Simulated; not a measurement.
# V2Cr4O8, PBE +U: a self-consistent calculation at fixed positions

Program: an electronic-structure code (development build), plane waves with its own PAW datasets. The cell is a known structure type with other elements put in, at an estimated volume. It was generated, and needn't be a real material.

## Input

Lengths are in Å, energies in eV and positions fractional. Keys for the starting density, mixing and convergence are left out.

```yaml
crystal:
  lattice:
    - [0.0, 4.12558378, 4.12558378]
    - [4.12558378, 0.0, 4.12558378]
    - [4.12558378, 4.12558378, 0.0]
  atoms:
    - { symbol: V, position: [0.0, 0.0, 0.0], spin: 2.0 }
    - { symbol: V, position: [0.25, 0.25, 0.25], spin: -2.0 }
    - { symbol: Cr, position: [0.625, 0.625, 0.625], spin: 3.0 }
    - { symbol: Cr, position: [0.125, 0.625, 0.625], spin: -3.0 }
    - { symbol: Cr, position: [0.625, 0.625, 0.125], spin: 3.0 }
    - { symbol: Cr, position: [0.625, 0.125, 0.625], spin: -3.0 }
    - { symbol: O, position: [0.3899, 0.3899, 0.3899] }
    - { symbol: O, position: [0.4197, 0.8601, 0.8601] }
    - { symbol: O, position: [0.3899, 0.3899, 0.8303] }
    - { symbol: O, position: [0.8601, 0.4197, 0.8601] }
    - { symbol: O, position: [0.8303, 0.3899, 0.3899] }
    - { symbol: O, position: [0.8601, 0.8601, 0.8601] }
    - { symbol: O, position: [0.3899, 0.8303, 0.3899] }
    - { symbol: O, position: [0.8601, 0.8601, 0.4197] }
kpoints:
  mp_grid: { grid: [4, 4, 4], shift: [0.0, 0.0, 0.0] }
magnetization:
  spin_polarized: true
scf:
  occupations: { method: fermi_dirac }
hamiltonian:
  pseudopotentials: { kind: paw }
  xc: pbe
  hubbard:
    projectors: all-electron-ortho-atomic
    sites:
      - { species: Cr, l: d, u: 2.97, j: 0.78 }
      - { species: V, l: d, u: 4.03, j: 0.47 }
basis:
  ecutwfc: 420
```

## Result

- Free energy: -23872.9268 eV per cell, -1705.2091 eV per atom (its zero depends on the PAW datasets)
- Energy extrapolated to zero smearing: -23872.9264 eV per cell
- Valence electrons: 130
- k-points at the start of the run: 18
- Spin: collinear
- Total spin moment of the cell: about 0.0 μB

Electrons near each atom are the smooth valence density's integral over a sphere (radii in Å: V 1.40, Cr 1.40, O 0.95). The spheres may overlap, only waves up to 11 Å⁻¹ are summed, and the values aren't ionic charges. The spin moments are the program's own, from other spheres that don't overlap.

| Atom | Electrons | Spin moment, μB |
|---|---|---|
| V 1 | 12.49 | 2.04 |
| V 2 | 12.49 | -2.04 |
| Cr 3 | 14.51 | 2.28 |
| Cr 4 | 14.51 | -2.28 |
| Cr 5 | 14.51 | 2.28 |
| Cr 6 | 14.51 | -2.28 |
| O 7 | 5.85 | -0.01 |
| O 8 | 5.85 | 0.01 |
| O 9 | 5.85 | -0.01 |
| O 10 | 5.85 | 0.01 |
| O 11 | 5.86 | 0.02 |
| O 12 | 5.86 | -0.02 |
| O 13 | 5.86 | 0.02 |
| O 14 | 5.86 | -0.02 |

Long-wave Fourier components of the smooth valence density, as its integral over the cell times exp(-iG·r), in electrons:

| h k l | d, Å | Re | Im |
|---|---|---|---|
| 0 0 1 | 4.764 | -10.1 | 10.1 |
| 0 1 0 | 4.764 | -10.1 | 10.1 |
| 1 0 0 | 4.764 | -10.1 | 10.1 |
| 1 1 1 | 4.764 | -10.1 | -10.1 |
| 0 1 -1 | 2.917 | 17.6 | -0.10 |
| 1 0 -1 | 2.917 | 17.6 | -0.10 |
| 1 1 2 | 2.917 | 17.7 | 0.00 |
| 1 2 1 | 2.917 | 17.6 | -0.10 |
| 1 -1 0 | 2.917 | 17.7 | 0.00 |
| 2 1 1 | 2.917 | 17.6 | -0.10 |
| 0 1 2 | 2.488 | 17.7 | 17.8 |
| 0 2 1 | 2.488 | 17.8 | 17.7 |
| 1 0 2 | 2.488 | 17.7 | 17.8 |
| 1 1 -1 | 2.488 | 17.7 | -17.8 |

This state isn't known to be the ground state.
